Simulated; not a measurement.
# Zn4P4Yb2, PBE: a self-consistent calculation at fixed positions

Program: an electronic-structure code (development build), plane waves with its own PAW datasets. The cell is disordered. It was generated, and needn't be a real material.

## Input

Lengths are in Å, energies in eV and positions fractional. Keys for the starting density, mixing and convergence are left out.

```yaml
crystal:
  lattice:
    - [5.016019, 1.4874, 1.07926]
    - [-0.912887, 6.055329, -0.626726]
    - [-0.802769, -0.297364, 6.72355]
  atoms:
    - { symbol: Zn, position: [0.895563, 0.180543, 0.90571] }
    - { symbol: Zn, position: [0.620872, 0.911769, 0.693771] }
    - { symbol: Zn, position: [0.814314, 0.686054, 0.06889] }
    - { symbol: Zn, position: [0.127447, 0.822839, 0.663692] }
    - { symbol: P, position: [0.42353, 0.349212, 0.482525] }
    - { symbol: P, position: [0.840113, 0.5149, 0.698066] }
    - { symbol: P, position: [0.383503, 0.934267, 0.043636] }
    - { symbol: P, position: [0.45691, 0.775769, 0.35682] }
    - { symbol: Yb, position: [0.358095, 0.446476, 0.93327] }
    - { symbol: Yb, position: [0.962396, 0.145266, 0.354596] }
kpoints:
  mp_grid: { grid: [4, 3, 3], shift: [0.0, 0.0, 0.0] }
magnetization:
  spin_polarized: false
scf:
  occupations: { method: fermi_dirac }
  lower_state_search: "off"
hamiltonian:
  pseudopotentials: { kind: paw }
  xc: pbe
basis:
  ecutwfc: 420
```

## Result

- Free energy: -43889.7023 eV per cell, -4388.9702 eV per atom (its zero depends on the PAW datasets)
- Energy extrapolated to zero smearing: -43889.5515 eV per cell
- Valence electrons: 116
- k-points at the start of the run: 19
- Spin: not polarised

Electrons near each atom are the smooth valence density's integral over a sphere (radii in Å: Zn 1.40, P 1.39, Yb 1.40). The spheres may overlap, only waves up to 11 Å⁻¹ are summed, and the values aren't ionic charges.

| Atom | Electrons |
|---|---|
| Zn 1 | 11.13 |
| Zn 2 | 11.21 |
| Zn 3 | 11.13 |
| Zn 4 | 11.16 |
| P 5 | 4.12 |
| P 6 | 4.37 |
| P 7 | 4.33 |
| P 8 | 4.29 |
| Yb 9 | 21.98 |
| Yb 10 | 21.93 |

Long-wave Fourier components of the smooth valence density, as its integral over the cell times exp(-iG·r), in electrons:

| h k l | d, Å | Re | Im |
|---|---|---|---|
| 0 0 1 | 6.694 | 12.2 | 12.1 |
| 0 1 0 | 6.058 | 5.19 | -5.86 |
| 1 0 0 | 5.284 | 11.8 | 2.47 |
| 0 1 -1 | 4.832 | -13.2 | 5.51 |
| 1 0 1 | 4.349 | -5.86 | -16.2 |
| 1 1 0 | 4.255 | 17.9 | 1.50 |
| 0 1 1 | 4.215 | -34.9 | -5.31 |
| 1 0 -1 | 3.972 | -17.7 | 10.3 |
| 1 -1 0 | 3.756 | 19.6 | 27.0 |
| 1 1 -1 | 3.626 | 11.1 | 16.9 |
| 1 1 1 | 3.557 | -24.9 | 11.7 |
| 1 -1 1 | 3.509 | 16.2 | -6.81 |
| 0 0 2 | 3.347 | 7.19 | 17.8 |
| 0 1 -2 | 3.115 | -58.3 | -2.74 |

This state isn't known to be the ground state.
